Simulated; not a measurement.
# La2, r2SCAN: a self-consistent calculation at fixed positions

Program: an electronic-structure code (development build), plane waves with its own PAW datasets. The cell is a known structure type with other elements put in, at an estimated volume. It was generated, and needn't be a real material.

## Input

Lengths are in Å, energies in eV and positions fractional. Keys for the starting density, mixing and convergence are left out.

```yaml
crystal:
  lattice:
    - [1.918028, 3.322122, 0.0]
    - [-1.918028, 3.322122, 0.0]
    - [0.0, 0.0, 6.040439]
  atoms:
    - { symbol: La, position: [0.33333, 0.33334, 0.25] }
    - { symbol: La, position: [0.66666, 0.66667, 0.75] }
kpoints:
  mp_grid: { grid: [5, 5, 3], shift: [0.0, 0.0, 0.0] }
magnetization:
  spin_polarized: false
scf:
  occupations: { method: fermi_dirac }
  lower_state_search: "off"
hamiltonian:
  pseudopotentials: { kind: paw }
  xc: r2scan
basis:
  ecutwfc: 500
```

## Result

- Free energy: -12529.3727 eV per cell, -6264.6864 eV per atom (its zero depends on the PAW datasets)
- Energy extrapolated to zero smearing: -12529.3173 eV per cell
- Valence electrons: 22
- k-points at the start of the run: 10
- Spin: not polarised

Electrons near each atom are the smooth valence density's integral over a sphere (radii in Å: La 1.40). The spheres may overlap, only waves up to 11 Å⁻¹ are summed, and the values aren't ionic charges.

| Atom | Electrons |
|---|---|
| La 1 | 8.23 |
| La 2 | 8.23 |

Long-wave Fourier components of the smooth valence density, as its integral over the cell times exp(-iG·r), in electrons:

| h k l | d, Å | Re | Im |
|---|---|---|---|
| 0 1 0 | 3.322 | -4.61 | 0.00 |
| 1 0 0 | 3.322 | -4.61 | 0.00 |
| 1 1 0 | 3.322 | -4.61 | 0.00 |
| 0 0 2 | 3.020 | -7.85 | 0.00 |
| 0 1 1 | 2.911 | -6.43 | 0.00 |
| 0 1 -1 | 2.911 | 6.43 | 0.00 |
| 1 0 1 | 2.911 | -6.43 | 0.00 |
| 1 0 -1 | 2.911 | 6.43 | 0.00 |
| 1 1 1 | 2.911 | 6.43 | 0.00 |
| 1 1 -1 | 2.911 | -6.43 | 0.00 |
| 0 1 2 | 2.235 | 2.14 | 0.00 |
| 0 1 -2 | 2.235 | 2.14 | 0.00 |
| 1 0 2 | 2.235 | 2.14 | 0.00 |
| 1 0 -2 | 2.235 | 2.14 | 0.00 |

This state isn't known to be the ground state.
